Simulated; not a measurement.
# Tl4S4, a composed functional: a self-consistent calculation at fixed positions

Program: an electronic-structure code (development build), plane waves with its own PAW datasets. The cell is a known structure type with other elements put in, at an estimated volume, with no exact symmetry. It was generated, and needn't be a real material.

## Input

Lengths are in Å, energies in eV and positions fractional. Keys for the starting density, mixing and convergence are left out.

```yaml
crystal:
  lattice:
    - [-3.84896807, 3.78379591, 3.35741126]
    - [3.81393108, -3.7811584, 3.31427414]
    - [3.87310202, 3.80529235, -3.35439149]
  atoms:
    - { symbol: Tl, position: [0.765769, 0.264958, 0.50465] }
    - { symbol: Tl, position: [0.257883, 0.738625, 0.507718] }
    - { symbol: Tl, position: [0.239915, 0.243825, 0.007498] }
    - { symbol: Tl, position: [0.748314, 0.750949, 0.995798] }
    - { symbol: S, position: [0.687469, 0.204801, 0.865137] }
    - { symbol: S, position: [0.214796, 0.350492, 0.516252] }
    - { symbol: S, position: [0.33116, 0.818962, 0.145899] }
    - { symbol: S, position: [0.805735, 0.669096, 0.478108] }
kpoints:
  mp_grid: { grid: [4, 4, 4], shift: [0.5, 0.0, 0.5] }
magnetization:
  spin_polarized: false
scf:
  occupations: { method: fermi_dirac }
  lower_state_search: "off"
hamiltonian:
  pseudopotentials: { kind: paw }
  xc: { exchange: rpbe, correlation: vwn5 }
basis:
  ecutwfc: 420
```

## Result

- Free energy: -49914.0892 eV per cell, -6239.2612 eV per atom (its zero depends on the PAW datasets)
- Energy extrapolated to zero smearing: -49914.0868 eV per cell
- Valence electrons: 76
- k-points at the start of the run: 32
- Spin: not polarised

Electrons near each atom are the smooth valence density's integral over a sphere (radii in Å: Tl 1.40, S 1.32). The spheres may overlap, only waves up to 11 Å⁻¹ are summed, and the values aren't ionic charges.

| Atom | Electrons |
|---|---|
| Tl 1 | 11.34 |
| Tl 2 | 11.39 |
| Tl 3 | 11.22 |
| Tl 4 | 11.22 |
| S 5 | 5.30 |
| S 6 | 5.39 |
| S 7 | 5.30 |
| S 8 | 5.32 |

Long-wave Fourier components of the smooth valence density, as its integral over the cell times exp(-iG·r), in electrons:

| h k l | d, Å | Re | Im |
|---|---|---|---|
| 0 0 1 | 5.418 | -3.25 | 0.21 |
| 1 -1 0 | 5.383 | -3.04 | 1.53 |
| 1 0 -1 | 5.065 | 0.83 | 0.27 |
| 1 0 0 | 5.013 | -0.38 | 0.07 |
| 0 1 0 | 5.012 | -2.88 | 0.10 |
| 0 1 -1 | 5.008 | 2.43 | -0.06 |
| 1 -1 -1 | 3.843 | 25.0 | -0.05 |
| 1 -1 1 | 3.795 | 24.4 | -1.52 |
| 1 1 -1 | 3.336 | -17.8 | -1.79 |
| 1 0 -2 | 3.067 | 10.3 | -0.14 |
| 2 -1 -1 | 3.055 | -6.52 | 0.57 |
| 0 1 1 | 3.045 | 9.59 | -0.77 |
| 0 1 -2 | 3.042 | -7.34 | 0.16 |
| 1 0 1 | 3.032 | -6.59 | 0.56 |

This state isn't known to be the ground state.
